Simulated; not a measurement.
# N2Ba4H2, a composed functional: a self-consistent calculation at fixed positions

Program: an electronic-structure code (development build), plane waves with its own PAW datasets. The cell is strained, with displaced atoms. It was generated, and needn't be a real material.

## Input

Lengths are in Å, energies in eV and positions fractional. Keys for the starting density, mixing and convergence are left out.

```yaml
crystal:
  lattice:
    - [5.901044, 3.368115, -0.070425]
    - [-1.958051, 3.352589, -0.039427]
    - [1.940717, 1.03028, 6.650378]
  atoms:
    - { symbol: "N", position: [0.016576, 0.480036, 0.527339] }
    - { symbol: "N", position: [0.491963, 0.928544, 0.453689] }
    - { symbol: Ba, position: [0.248268, 0.454446, 0.703319] }
    - { symbol: Ba, position: [0.762067, 0.052905, 0.768636] }
    - { symbol: Ba, position: [0.232013, 0.999238, 0.280801] }
    - { symbol: Ba, position: [0.755011, 0.445796, 0.283048] }
    - { symbol: H, position: [0.004408, 0.00448, 0.973411] }
    - { symbol: H, position: [0.50377, 0.532093, 0.996187] }
kpoints:
  mp_grid: { grid: [3, 5, 3], shift: [0.5, 0.5, 0.5] }
magnetization:
  spin_polarized: false
scf:
  occupations: { method: fermi_dirac }
  lower_state_search: "off"
hamiltonian:
  pseudopotentials: { kind: paw }
  xc: { exchange: r2scan, correlation: pbesol }
basis:
  ecutwfc: 500
```

## Result

- Free energy: -24707.2647 eV per cell, -3088.4081 eV per atom (its zero depends on the PAW datasets)
- Energy extrapolated to zero smearing: -24707.2644 eV per cell
- Valence electrons: 52
- k-points at the start of the run: 23
- Spin: not polarised

Electrons near each atom are the smooth valence density's integral over a sphere (radii in Å: N 1.02, Ba 1.40, H 0.66). The spheres may overlap, only waves up to 11 Å⁻¹ are summed, and the values aren't ionic charges.

| Atom | Electrons |
|---|---|
| N 1 | 4.84 |
| N 2 | 4.74 |
| Ba 3 | 7.57 |
| Ba 4 | 7.42 |
| Ba 5 | 7.50 |
| Ba 6 | 7.45 |
| H 7 | 0.65 |
| H 8 | 0.64 |

Long-wave Fourier components of the smooth valence density, as its integral over the cell times exp(-iG·r), in electrons:

| h k l | d, Å | Re | Im |
|---|---|---|---|
| 0 0 1 | 6.672 | -12.1 | -0.48 |
| 1 0 0 | 6.474 | 1.70 | -0.82 |
| 1 0 1 | 5.567 | -0.43 | 5.43 |
| 1 0 -1 | 4.069 | -0.18 | 0.86 |
| 0 1 0 | 3.882 | -0.20 | -3.22 |
| 1 0 2 | 3.418 | -4.03 | -4.10 |
| 0 1 -1 | 3.385 | 0.40 | 1.29 |
| 2 0 1 | 3.337 | -4.40 | 0.19 |
| 0 0 2 | 3.336 | -6.32 | 3.04 |
| 1 -1 0 | 3.334 | -6.60 | 2.67 |
| 0 1 1 | 3.326 | 3.77 | -2.37 |
| 1 1 0 | 3.324 | -3.46 | -2.53 |
| 2 0 0 | 3.237 | -6.15 | -0.62 |
| 1 -1 1 | 3.214 | -5.76 | 0.28 |

This state isn't known to be the ground state.
